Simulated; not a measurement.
# Nd2Cr2O8, PBE: a self-consistent calculation at fixed positions

Program: an electronic-structure code (development build), plane waves with its own PAW datasets. The cell is disordered. It was generated, and needn't be a real material.

## Input

Lengths are in Å, energies in eV and positions fractional. Keys for the starting density, mixing and convergence are left out.

```yaml
crystal:
  lattice:
    - [6.283752, 0.195837, -0.152129]
    - [0.21135, 5.573333, 0.047842]
    - [0.398894, -0.516087, 5.469921]
  atoms:
    - { symbol: Nd, position: [0.494276, 0.794015, 0.868789] }
    - { symbol: Nd, position: [0.892251, 0.435184, 0.4219] }
    - { symbol: Cr, position: [0.97189, 0.952868, 0.717554] }
    - { symbol: Cr, position: [0.319694, 0.060158, 0.400401] }
    - { symbol: O, position: [0.283697, 0.412983, 0.159197] }
    - { symbol: O, position: [0.135332, 0.147937, 0.049735] }
    - { symbol: O, position: [0.458264, 0.300616, 0.767666] }
    - { symbol: O, position: [0.578532, 0.366459, 0.087049] }
    - { symbol: O, position: [0.016195, 0.601481, 0.9767] }
    - { symbol: O, position: [0.763191, 0.876752, 0.251159] }
    - { symbol: O, position: [0.322633, 0.476092, 0.52605] }
    - { symbol: O, position: [0.496063, 0.666302, 0.347406] }
kpoints:
  mp_grid: { grid: [3, 3, 4], shift: [0.0, 0.0, 0.0] }
magnetization:
  spin_polarized: false
scf:
  occupations: { method: fermi_dirac }
  lower_state_search: "off"
hamiltonian:
  pseudopotentials: { kind: paw }
  xc: pbe
basis:
  ecutwfc: 420
```

## Result

- Free energy: -25930.9954 eV per cell, -2160.9163 eV per atom (its zero depends on the PAW datasets)
- Energy extrapolated to zero smearing: -25930.2229 eV per cell
- Valence electrons: 104
- k-points at the start of the run: 19
- Spin: not polarised

Electrons near each atom are the smooth valence density's integral over a sphere (radii in Å: Nd 1.40, Cr 1.40, O 0.95). The spheres may overlap, only waves up to 11 Å⁻¹ are summed, and the values aren't ionic charges.

| Atom | Electrons |
|---|---|
| Nd 1 | 11.30 |
| Nd 2 | 11.30 |
| Cr 3 | 12.70 |
| Cr 4 | 12.73 |
| O 5 | 5.26 |
| O 6 | 5.36 |
| O 7 | 5.32 |
| O 8 | 5.32 |
| O 9 | 5.30 |
| O 10 | 5.31 |
| O 11 | 5.34 |
| O 12 | 5.35 |

Long-wave Fourier components of the smooth valence density, as its integral over the cell times exp(-iG·r), in electrons:

| h k l | d, Å | Re | Im |
|---|---|---|---|
| 1 0 0 | 6.266 | -5.13 | -11.1 |
| 0 1 0 | 5.544 | 0.57 | -0.32 |
| 0 0 1 | 5.483 | -3.97 | -4.44 |
| 1 1 0 | 4.311 | -5.25 | -4.86 |
| 1 0 1 | 4.235 | -3.78 | 7.06 |
| 0 1 -1 | 4.077 | 5.11 | -6.03 |
| 1 0 -1 | 4.025 | -0.44 | -2.65 |
| 1 -1 0 | 4.010 | 16.3 | -2.06 |
| 0 1 1 | 3.741 | -8.63 | 12.2 |
| 1 1 -1 | 3.442 | 10.4 | -7.06 |
| 1 -1 1 | 3.393 | 2.50 | 8.18 |
| 1 1 1 | 3.338 | -6.85 | 19.8 |
| 2 0 0 | 3.133 | 14.6 | 16.9 |
| 1 -1 -1 | 3.099 | 2.11 | -0.12 |

This state isn't known to be the ground state.
